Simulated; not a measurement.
# TbN, PBEsol with spin-orbit coupling: a self-consistent calculation at fixed positions

Program: an electronic-structure code (development build), plane waves with its own PAW datasets. The cell is a known structure type with other elements put in, at an estimated volume. It was generated, and needn't be a real material.

## Input

Lengths are in Å, energies in eV and positions fractional. Keys for the starting density, mixing and convergence are left out.

```yaml
crystal:
  lattice:
    - [0.0, 2.483789, 2.483789]
    - [2.483789, 0.0, 2.483789]
    - [2.483789, 2.483789, 0.0]
  atoms:
    - { symbol: Tb, position: [0.0, 0.0, 0.0], spin: 6, spin_axis: [-0.14027, -0.93324, 0.33073] }
    - { symbol: "N", position: [0.5, 0.5, 0.5] }
kpoints:
  mp_grid: { grid: [6, 6, 6], shift: [0.0, 0.0, 0.0] }
magnetization:
  noncollinear: true
  spin_orbit: true
scf:
  occupations: { method: fermi_dirac }
hamiltonian:
  pseudopotentials: { kind: paw_fr }
  xc: pbesol
basis:
  ecutwfc: 420
```

## Result

- Free energy: -10230.0389 eV per cell, -5115.0195 eV per atom (its zero depends on the PAW datasets)
- Energy extrapolated to zero smearing: -10229.9550 eV per cell
- Valence electrons: 24
- k-points at the start of the run: 112
- Spin: spinor wavefunctions
- Total spin moment of the cell: about (0.0, -6.0, 0.0) μB

Electrons near each atom are the smooth valence density's integral over a sphere (radii in Å: Tb 1.40, N 1.02). The spheres may overlap, only waves up to 11 Å⁻¹ are summed, and the values aren't ionic charges. The spin moments are the program's own, under a smooth weight round each atom that overlaps its neighbours', so an atom can show some of a neighbour's spin and they needn't add up to the total.

| Atom | Electrons | Spin moment (x, y, z), μB |
|---|---|---|
| Tb 1 | 16.83 | 0.01, -5.74, 0.03 |
| N 2 | 4.76 | 0.00, -0.12, 0.00 |

Long-wave Fourier components of the smooth valence density, as its integral over the cell times exp(-iG·r), in electrons:

| h k l | d, Å | Re | Im |
|---|---|---|---|
| 0 0 1 | 2.868 | 7.76 | 0.00 |
| 0 1 0 | 2.868 | 7.76 | 0.00 |
| 1 0 0 | 2.868 | 7.76 | 0.00 |
| 1 1 1 | 2.868 | 7.76 | 0.00 |
| 0 1 1 | 2.484 | 12.6 | 0.00 |
| 1 0 1 | 2.484 | 12.6 | 0.00 |
| 1 1 0 | 2.484 | 12.6 | 0.00 |
| 1 2 1 | 1.756 | 7.70 | 0.00 |
| 2 1 1 | 1.756 | 7.70 | 0.00 |
| 0 1 -1 | 1.756 | 7.70 | 0.00 |
| 1 0 -1 | 1.756 | 7.70 | 0.00 |
| 1 1 2 | 1.756 | 7.70 | 0.00 |
| 1 -1 0 | 1.756 | 7.70 | 0.00 |
| 0 1 2 | 1.498 | 3.63 | 0.00 |

This state isn't known to be the ground state. An open f shell has many self-consistent states, and a run often ends in a higher one.
